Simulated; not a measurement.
# O6Ba2Ti2, LDA: a self-consistent calculation at fixed positions

Program: an electronic-structure code (development build), plane waves with its own PAW datasets. The cell is a known structure type with other elements put in, at an estimated volume. It was generated, and needn't be a real material.

## Input

Lengths are in Å, energies in eV and positions fractional. Keys for the starting density, mixing and convergence are left out.

```yaml
crystal:
  lattice:
    - [5.81062067, 0.0, 0.0]
    - [-2.90531034, 5.03214976, 0.0]
    - [0.0, 0.0, 4.90901614]
  atoms:
    - { symbol: O, position: [0.1495, 0.299, 0.25] }
    - { symbol: O, position: [0.8505, 0.1495, 0.75] }
    - { symbol: O, position: [0.701, 0.8505, 0.25] }
    - { symbol: O, position: [0.8505, 0.701, 0.75] }
    - { symbol: O, position: [0.1495, 0.8505, 0.25] }
    - { symbol: O, position: [0.299, 0.1495, 0.75] }
    - { symbol: Ba, position: [0.3333, 0.6667, 0.75] }
    - { symbol: Ba, position: [0.6666, 0.3333, 0.25] }
    - { symbol: Ti, position: [0.0, 0.0, 0.0] }
    - { symbol: Ti, position: [0.0, 0.0, 0.5] }
kpoints:
  mp_grid: { grid: [4, 4, 4], shift: [0.0, 0.0, 0.5] }
magnetization:
  spin_polarized: false
scf:
  occupations: { method: gaussian, width: 0.0205 }
  lower_state_search: "off"
hamiltonian:
  pseudopotentials: { kind: paw }
  xc: lda
basis:
  ecutwfc: 420
```

## Result

- Free energy: -19806.7770 eV per cell, -1980.6777 eV per atom (its zero depends on the PAW datasets)
- Energy extrapolated to zero smearing: -19806.7770 eV per cell
- Valence electrons: 80
- k-points at the start of the run: 14
- Spin: not polarised

Electrons near each atom are the smooth valence density's integral over a sphere (radii in Å: O 0.95, Ba 1.40, Ti 1.40). The spheres may overlap, only waves up to 11 Å⁻¹ are summed, and the values aren't ionic charges.

| Atom | Electrons |
|---|---|
| O 1 | 5.68 |
| O 2 | 5.68 |
| O 3 | 5.68 |
| O 4 | 5.68 |
| O 5 | 5.68 |
| O 6 | 5.68 |
| Ba 7 | 7.32 |
| Ba 8 | 7.32 |
| Ti 9 | 12.49 |
| Ti 10 | 12.49 |

Long-wave Fourier components of the smooth valence density, as its integral over the cell times exp(-iG·r), in electrons:

| h k l | d, Å | Re | Im |
|---|---|---|---|
| 0 1 0 | 5.032 | 22.5 | 0.00 |
| 1 -1 0 | 5.032 | 22.5 | 0.00 |
| 1 0 0 | 5.032 | 22.5 | 0.00 |
| 0 1 1 | 3.514 | -1.11 | 0.00 |
| 0 1 -1 | 3.514 | 1.11 | 0.00 |
| 1 0 1 | 3.514 | 1.11 | 0.00 |
| 1 0 -1 | 3.514 | -1.11 | 0.00 |
| 1 -1 1 | 3.514 | -1.11 | 0.00 |
| 1 -1 -1 | 3.514 | 1.11 | 0.00 |
| 1 -2 0 | 2.905 | 12.6 | 0.00 |
| 1 1 0 | 2.905 | 12.6 | 0.00 |
| 2 -1 0 | 2.905 | 12.6 | 0.00 |
| 0 2 0 | 2.516 | -1.08 | 0.00 |
| 2 -2 0 | 2.516 | -1.08 | 0.00 |

This state isn't known to be the ground state.
